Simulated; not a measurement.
# Ni15In8, PBE: a self-consistent calculation at fixed positions

Program: an electronic-structure code (development build), plane waves with its own PAW datasets. The cell is a crystal's, with a point defect. It was generated, and needn't be a real material.

## Input

Lengths are in Å, energies in eV and positions fractional. Keys for the starting density, mixing and convergence are left out.

```yaml
crystal:
  lattice:
    - [6.427853, 3.414045, 0.008064]
    - [-4.59198, 7.359387, 0.041196]
    - [-0.007664, 0.024663, 5.08223]
  atoms:
    - { symbol: Ni, position: [0.007714, 0.005087, 0.991875] }
    - { symbol: Ni, position: [0.009535, 0.501236, 0.012404] }
    - { symbol: Ni, position: [0.509219, 0.752088, 0.972451] }
    - { symbol: Ni, position: [0.48429, 0.244618, 0.033866] }
    - { symbol: Ni, position: [0.988018, 0.98494, 0.510547] }
    - { symbol: Ni, position: [0.008294, 0.498326, 0.451613] }
    - { symbol: Ni, position: [0.523524, 0.75206, 0.50075] }
    - { symbol: Ni, position: [0.500532, 0.260976, 0.542095] }
    - { symbol: In, position: [0.168558, 0.217408, 0.258013] }
    - { symbol: In, position: [0.144843, 0.755608, 0.255227] }
    - { symbol: In, position: [0.687166, 0.016821, 0.262739] }
    - { symbol: In, position: [0.682894, 0.479623, 0.288285] }
    - { symbol: In, position: [0.337582, 0.501582, 0.790578] }
    - { symbol: In, position: [0.285843, 0.986234, 0.731873] }
    - { symbol: In, position: [0.831073, 0.236723, 0.726033] }
    - { symbol: In, position: [0.821895, 0.753116, 0.724634] }
    - { symbol: Ni, position: [0.134338, 0.25925, 0.765874] }
    - { symbol: Ni, position: [0.167725, 0.749894, 0.730271] }
    - { symbol: Ni, position: [0.645473, 0.98691, 0.71627] }
    - { symbol: Ni, position: [0.670466, 0.480606, 0.764376] }
    - { symbol: Ni, position: [0.346557, 0.518586, 0.258391] }
    - { symbol: Ni, position: [0.831982, 0.238394, 0.225221] }
    - { symbol: Ni, position: [0.799119, 0.747805, 0.263049] }
kpoints:
  mp_grid: { grid: [3, 2, 4], shift: [0.5, 0.0, 0.0] }
magnetization:
  spin_polarized: false
scf:
  occupations: { method: cold, width: 0.1198 }
  lower_state_search: "off"
hamiltonian:
  pseudopotentials: { kind: paw }
  xc: pbe
basis:
  ecutwfc: 420
```

## Result

- Free energy: -132374.4004 eV per cell, -5755.4087 eV per atom (its zero depends on the PAW datasets)
- Energy extrapolated to zero smearing: -132374.4062 eV per cell
- Valence electrons: 374
- k-points at the start of the run: 14
- Spin: not polarised

Electrons near each atom are the smooth valence density's integral over a sphere (radii in Å: Ni 1.38, In 1.40). The spheres may overlap, only waves up to 11 Å⁻¹ are summed, and the values aren't ionic charges.

| Atom | Electrons |
|---|---|
| Ni 1 | 17.77 |
| Ni 2 | 17.68 |
| Ni 3 | 17.66 |
| Ni 4 | 17.58 |
| Ni 5 | 17.91 |
| Ni 6 | 17.71 |
| Ni 7 | 17.78 |
| Ni 8 | 17.67 |
| In 9 | 11.76 |
| In 10 | 11.77 |
| In 11 | 11.99 |
| In 12 | 11.97 |
| In 13 | 11.84 |
| In 14 | 11.90 |
| In 15 | 12.01 |
| In 16 | 11.94 |
| Ni 17 | 17.96 |
| Ni 18 | 18.03 |
| Ni 19 | 17.94 |
| Ni 20 | 17.85 |
| Ni 21 | 17.73 |
| Ni 22 | 18.16 |
| Ni 23 | 17.98 |

Long-wave Fourier components of the smooth valence density, as the integral over the cell of the density times exp(-iG·r), in electrons:

| h k l | d, Å | Re | Im |
|---|---|---|---|
| 0 1 0 | 8.653 | -13.3 | 1.13 |
| 1 0 0 | 7.261 | 10.9 | 19.8 |
| 1 -1 0 | 5.763 | 12.4 | 17.7 |
| 1 1 0 | 5.381 | 12.4 | 9.34 |
| 0 0 1 | 5.082 | -7.34 | 15.0 |
| 0 1 1 | 4.401 | -7.60 | 9.95 |
| 0 1 -1 | 4.364 | -2.65 | -29.0 |
| 0 2 0 | 4.327 | -16.3 | 3.22 |
| 1 0 1 | 4.169 | 17.3 | -21.1 |
| 1 0 -1 | 4.158 | -13.9 | 0.97 |
| 1 -2 0 | 3.836 | 39.6 | 8.37 |
| 1 -1 -1 | 3.820 | -9.53 | 6.60 |
| 1 -1 1 | 3.803 | 10.0 | -0.66 |
| 1 1 1 | 3.710 | 17.4 | -6.25 |

This state isn't known to be the ground state. Spin polarisation was switched off, and a magnetic state may lie much lower.
